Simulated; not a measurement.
# Se8Cu4Y4, PBE: a self-consistent calculation at fixed positions

Program: an electronic-structure code (development build), plane waves with its own PAW datasets. The cell is a known structure type with other elements put in, then strained and with its atoms displaced. It was generated, and needn't be a real material.

## Input

Lengths are in Å, energies in eV and positions fractional. Keys for the starting density, mixing and convergence are left out.

```yaml
crystal:
  lattice:
    - [6.759723, -0.009, 0.02084]
    - [-0.009989, 7.587882, -0.043456]
    - [-0.897305, -0.039914, 7.136764]
  atoms:
    - { symbol: Se, position: [0.108051, 0.383955, 0.278193] }
    - { symbol: Se, position: [0.901667, 0.878637, 0.226126] }
    - { symbol: Se, position: [0.889859, 0.619609, 0.723611] }
    - { symbol: Se, position: [0.100093, 0.118551, 0.769702] }
    - { symbol: Se, position: [0.566113, 0.268166, 0.99475] }
    - { symbol: Se, position: [0.420853, 0.768435, 0.493119] }
    - { symbol: Se, position: [0.413797, 0.736036, 0.004508] }
    - { symbol: Se, position: [0.594941, 0.226094, 0.498762] }
    - { symbol: Cu, position: [0.077056, 0.662091, 0.0574] }
    - { symbol: Cu, position: [0.928022, 0.136012, 0.458802] }
    - { symbol: Cu, position: [0.937545, 0.33365, 0.948284] }
    - { symbol: Cu, position: [0.079831, 0.835458, 0.55267] }
    - { symbol: "Y", position: [0.314057, 0.04357, 0.208033] }
    - { symbol: "Y", position: [0.702821, 0.549248, 0.318473] }
    - { symbol: "Y", position: [0.671963, 0.938735, 0.801505] }
    - { symbol: "Y", position: [0.30673, 0.446571, 0.703142] }
kpoints:
  mp_grid: { grid: [3, 3, 3], shift: [0.5, 0.5, 0.5] }
magnetization:
  spin_polarized: false
scf:
  occupations: { method: cold, width: 0.1882 }
  lower_state_search: "off"
hamiltonian:
  pseudopotentials: { kind: paw }
  xc: pbe
basis:
  ecutwfc: 420
```

## Result

- Free energy: -85666.7684 eV per cell, -5354.1730 eV per atom (its zero depends on the PAW datasets)
- Energy extrapolated to zero smearing: -85666.7684 eV per cell
- Valence electrons: 248
- k-points at the start of the run: 14
- Spin: not polarised

Electrons near each atom are the smooth valence density's integral over a sphere (radii in Å: Se 1.40, Cu 1.40, Y 1.40). The spheres may overlap, only waves up to 11 Å⁻¹ are summed, and the values aren't ionic charges.

| Atom | Electrons |
|---|---|
| Se 1 | 15.06 |
| Se 2 | 15.13 |
| Se 3 | 15.09 |
| Se 4 | 15.13 |
| Se 5 | 15.09 |
| Se 6 | 15.16 |
| Se 7 | 15.14 |
| Se 8 | 15.13 |
| Cu 9 | 18.50 |
| Cu 10 | 18.58 |
| Cu 11 | 18.43 |
| Cu 12 | 18.52 |
| Y 13 | 8.71 |
| Y 14 | 8.70 |
| Y 15 | 8.71 |
| Y 16 | 8.69 |

Long-wave Fourier components of the smooth valence density, as the integral over the cell of the density times exp(-iG·r), in electrons:

| h k l | d, Å | Re | Im |
|---|---|---|---|
| 0 1 0 | 7.588 | 3.19 | 2.92 |
| 0 0 1 | 7.139 | -2.72 | 0.30 |
| 1 0 0 | 6.710 | 45.9 | -2.82 |
| 0 1 -1 | 5.229 | -29.6 | -1.36 |
| 1 0 -1 | 5.216 | 0.20 | -3.83 |
| 0 1 1 | 5.170 | -22.9 | -1.40 |
| 1 -1 0 | 5.036 | -19.7 | 0.60 |
| 1 1 0 | 5.016 | 20.0 | 1.54 |
| 1 0 1 | 4.617 | -3.44 | -3.79 |
| 1 1 -1 | 4.309 | -31.7 | 0.94 |
| 1 -1 -1 | 4.288 | -25.2 | -0.68 |
| 1 -1 1 | 3.962 | -19.4 | 2.67 |
| 1 1 1 | 3.926 | -17.5 | 0.09 |
| 0 2 0 | 3.794 | -49.0 | -0.92 |

This state isn't known to be the ground state.
